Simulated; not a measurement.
# Br2O4Cd2, PBE: a self-consistent calculation at fixed positions

Program: an electronic-structure code (development build), plane waves with its own PAW datasets. The cell is a known structure type with other elements put in, then strained and with its atoms displaced. It was generated, and needn't be a real material.

## Input

Lengths are in Å, energies in eV and positions fractional. Keys for the starting density, mixing and convergence are left out.

```yaml
crystal:
  lattice:
    - [4.01275, -0.057348, 0.120552]
    - [2.14744, -10.376507, 0.25158]
    - [-0.116853, 0.075385, -3.800076]
  atoms:
    - { symbol: Br, position: [0.18195, 0.630592, 0.74381] }
    - { symbol: Br, position: [0.820326, 0.368494, 0.242565] }
    - { symbol: O, position: [0.028556, 0.926837, 0.738714] }
    - { symbol: O, position: [0.9691, 0.067521, 0.269224] }
    - { symbol: Cd, position: [0.910225, 0.159432, 0.749799] }
    - { symbol: Cd, position: [0.087853, 0.846109, 0.235309] }
    - { symbol: O, position: [0.393501, 0.168676, 0.769719] }
    - { symbol: O, position: [0.598308, 0.825314, 0.243229] }
kpoints:
  mp_grid: { grid: [5, 2, 5], shift: [0.5, 0.0, 0.0] }
magnetization:
  spin_polarized: false
scf:
  occupations: { method: fermi_dirac }
  lower_state_search: "off"
hamiltonian:
  pseudopotentials: { kind: paw }
  xc: pbe
basis:
  ecutwfc: 420
```

## Result

- Free energy: -24331.4620 eV per cell, -3041.4327 eV per atom (its zero depends on the PAW datasets)
- Energy extrapolated to zero smearing: -24331.1972 eV per cell
- Valence electrons: 78
- k-points at the start of the run: 26
- Spin: not polarised

Electrons near each atom are the smooth valence density's integral over a sphere (radii in Å: Br 1.40, O 0.95, Cd 1.40). The spheres may overlap, only waves up to 11 Å⁻¹ are summed, and the values aren't ionic charges.

| Atom | Electrons |
|---|---|
| Br 1 | 5.82 |
| Br 2 | 5.84 |
| O 3 | 5.43 |
| O 4 | 5.43 |
| Cd 5 | 19.07 |
| Cd 6 | 19.09 |
| O 7 | 5.46 |
| O 8 | 5.45 |

Long-wave Fourier components of the smooth valence density, as its integral over the cell times exp(-iG·r), in electrons:

| h k l | d, Å | Re | Im |
|---|---|---|---|
| 0 1 0 | 10.339 | 28.5 | -0.10 |
| 0 2 0 | 5.170 | -13.1 | 0.47 |
| 1 1 0 | 3.952 | 31.7 | -0.51 |
| 1 0 0 | 3.914 | 31.2 | 0.00 |
| 0 0 1 | 3.793 | 1.31 | 0.06 |
| 0 1 -1 | 3.604 | -23.3 | 0.96 |
| 0 1 1 | 3.519 | 23.6 | 0.34 |
| 1 2 0 | 3.504 | 4.71 | 0.15 |
| 0 3 0 | 3.446 | -30.0 | 1.12 |
| 1 -1 0 | 3.425 | 3.28 | 0.02 |
| 0 2 -1 | 3.114 | -32.9 | 2.08 |
| 0 2 1 | 3.006 | 29.2 | 0.46 |
| 1 3 0 | 2.916 | -3.69 | 1.73 |
| 1 -2 0 | 2.841 | -4.74 | -1.14 |

This state isn't known to be the ground state.
